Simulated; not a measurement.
# Eu2Pt2Ge6, PBE: a self-consistent calculation at fixed positions

Program: an electronic-structure code (development build), plane waves with its own PAW datasets. The cell matches entry 8102937 of the Crystallography Open Database, at 1.024 times its volume per atom.

## Input

Lengths are in Å, energies in eV and positions fractional. Keys for the starting density, mixing and convergence are left out.

```yaml
crystal:
  lattice:
    - [0.0, 4.49922089, 0.0]
    - [2.24961044, -2.24961044, 5.07174178]
    - [-4.49922089, 0.0, 10.14348356]
  atoms:
    - { symbol: Eu, position: [0.0, 0.0, 0.0], spin: 7.0 }
    - { symbol: Eu, position: [0.5, 0.0, 0.5], spin: -7.0 }
    - { symbol: Pt, position: [0.323755, 0.64751, 0.323755] }
    - { symbol: Pt, position: [0.823755, 0.64751, 0.823755] }
    - { symbol: Ge, position: [0.20225, 0.4045, 0.20225] }
    - { symbol: Ge, position: [0.70225, 0.4045, 0.70225] }
    - { symbol: Ge, position: [0.12844, 0.25688, 0.62844] }
    - { symbol: Ge, position: [0.62844, 0.25688, 0.12844] }
    - { symbol: Ge, position: [0.37844, 0.75688, 0.87844] }
    - { symbol: Ge, position: [0.87844, 0.75688, 0.37844] }
kpoints:
  mp_grid: { grid: [5, 5, 3], shift: [0.0, 0.0, 0.0] }
magnetization:
  spin_polarized: true
scf:
  occupations: { method: fermi_dirac, width: 0.0871 }
hamiltonian:
  pseudopotentials: { kind: paw }
  xc: pbe
basis:
  ecutwfc: 420
```

## Result

- Free energy: -68355.6016 eV per cell, -6835.5602 eV per atom (its zero depends on the PAW datasets)
- Energy extrapolated to zero smearing: -68355.5276 eV per cell
- Valence electrons: 154
- k-points at the start of the run: 24
- Spin: collinear
- Total spin moment of the cell: about 0.0 μB

Electrons near each atom are the smooth valence density's integral over a sphere (radii in Å: Eu 1.40, Pt 1.40, Ge 1.40). The spheres may overlap, only waves up to 11 Å⁻¹ are summed, and the values aren't ionic charges. The spin moments are the program's own, from other spheres that don't overlap.

| Atom | Electrons | Spin moment, μB |
|---|---|---|
| Eu 1 | 14.72 | 6.75 |
| Eu 2 | 14.72 | -6.75 |
| Pt 3 | 17.18 | 0.00 |
| Pt 4 | 17.18 | 0.00 |
| Ge 5 | 13.08 | 0.00 |
| Ge 6 | 13.08 | 0.00 |
| Ge 7 | 13.05 | 0.00 |
| Ge 8 | 13.05 | 0.00 |
| Ge 9 | 13.05 | 0.00 |
| Ge 10 | 13.05 | 0.00 |

Long-wave Fourier components of the smooth valence density, as its integral over the cell times exp(-iG·r), in electrons:

| h k l | d, Å | Re | Im |
|---|---|---|---|
| 0 1 2 | 5.072 | -20.5 | -2.13 |
| 1 0 1 | 4.113 | -10.7 | 9.14 |
| 1 -1 -1 | 4.113 | -10.7 | -9.14 |
| 0 0 2 | 4.113 | -10.7 | 9.15 |
| 0 1 0 | 4.113 | -10.7 | 9.15 |
| 1 -1 1 | 3.181 | 23.2 | 0.00 |
| 1 0 -1 | 3.181 | 23.2 | 0.00 |
| 1 1 3 | 2.703 | 40.0 | -10.8 |
| 1 -2 -3 | 2.703 | 40.0 | 10.8 |
| 0 1 4 | 2.703 | 39.9 | -10.8 |
| 0 2 2 | 2.703 | 39.9 | -10.8 |
| 1 0 3 | 2.695 | 54.6 | -4.88 |
| 1 -1 -3 | 2.695 | 54.6 | 4.88 |
| 1 1 1 | 2.695 | 54.6 | -4.88 |

This state isn't known to be the ground state.
